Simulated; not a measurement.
# Ag4Gd2In2, PBE: a self-consistent calculation at fixed positions

Program: an electronic-structure code (development build), plane waves with its own PAW datasets. The cell is strained, with displaced atoms. It was generated, and needn't be a real material.

## Input

Lengths are in Å, energies in eV and positions fractional. Keys for the starting density, mixing and convergence are left out.

```yaml
crystal:
  lattice:
    - [-3.440803, -0.017255, 3.435079]
    - [3.455389, 0.03281, 3.449665]
    - [0.050066, 6.939302, 0.015555]
  atoms:
    - { symbol: Ag, position: [0.986726, 0.497606, 0.257743] }
    - { symbol: Ag, position: [0.480278, 0.000647, 0.751338] }
    - { symbol: Ag, position: [0.003985, 0.509166, 0.749233] }
    - { symbol: Ag, position: [0.511307, 0.994522, 0.242322] }
    - { symbol: Gd, position: [0.003086, 0.010798, 0.00324] }
    - { symbol: Gd, position: [0.493382, 0.493938, 0.504024] }
    - { symbol: In, position: [0.006792, 0.016233, 0.506316] }
    - { symbol: In, position: [0.487735, 0.498699, 0.994249] }
kpoints:
  mp_grid: { grid: [4, 4, 3], shift: [0.0, 0.0, 0.5] }
magnetization:
  spin_polarized: false
scf:
  occupations: { method: fermi_dirac }
  lower_state_search: "off"
hamiltonian:
  pseudopotentials: { kind: paw }
  xc: pbe
basis:
  ecutwfc: 420
```

## Result

- Free energy: -60210.6719 eV per cell, -7526.3340 eV per atom (its zero depends on the PAW datasets)
- Energy extrapolated to zero smearing: -60209.7937 eV per cell
- Valence electrons: 138
- k-points at the start of the run: 26
- Spin: not polarised

Electrons near each atom are the smooth valence density's integral over a sphere (radii in Å: Ag 1.40, Gd 1.40, In 1.40). The spheres may overlap, only waves up to 11 Å⁻¹ are summed, and the values aren't ionic charges.

| Atom | Electrons |
|---|---|
| Ag 1 | 18.14 |
| Ag 2 | 18.17 |
| Ag 3 | 18.17 |
| Ag 4 | 18.14 |
| Gd 5 | 15.93 |
| Gd 6 | 15.93 |
| In 7 | 11.52 |
| In 8 | 11.51 |

Long-wave Fourier components of the smooth valence density, as its integral over the cell times exp(-iG·r), in electrons:

| h k l | d, Å | Re | Im |
|---|---|---|---|
| 0 0 1 | 6.939 | 0.06 | 0.99 |
| 0 1 0 | 4.882 | -0.06 | -1.48 |
| 1 0 0 | 4.862 | 0.13 | -2.02 |
| 0 1 1 | 4.018 | 8.32 | -0.01 |
| 1 0 -1 | 3.995 | 0.92 | 0.37 |
| 1 0 1 | 3.969 | 10.0 | -0.49 |
| 0 1 -1 | 3.968 | 9.20 | 1.05 |
| 0 0 2 | 3.469 | -14.9 | -1.03 |
| 1 -1 0 | 3.448 | -14.8 | -0.01 |
| 1 1 0 | 3.442 | -14.9 | -1.96 |
| 1 -1 -1 | 3.106 | -2.59 | 0.02 |
| 1 1 1 | 3.089 | -0.33 | 0.73 |
| 1 1 -1 | 3.078 | 0.34 | -0.63 |
| 1 -1 1 | 3.070 | 2.46 | 1.27 |

This state isn't known to be the ground state.
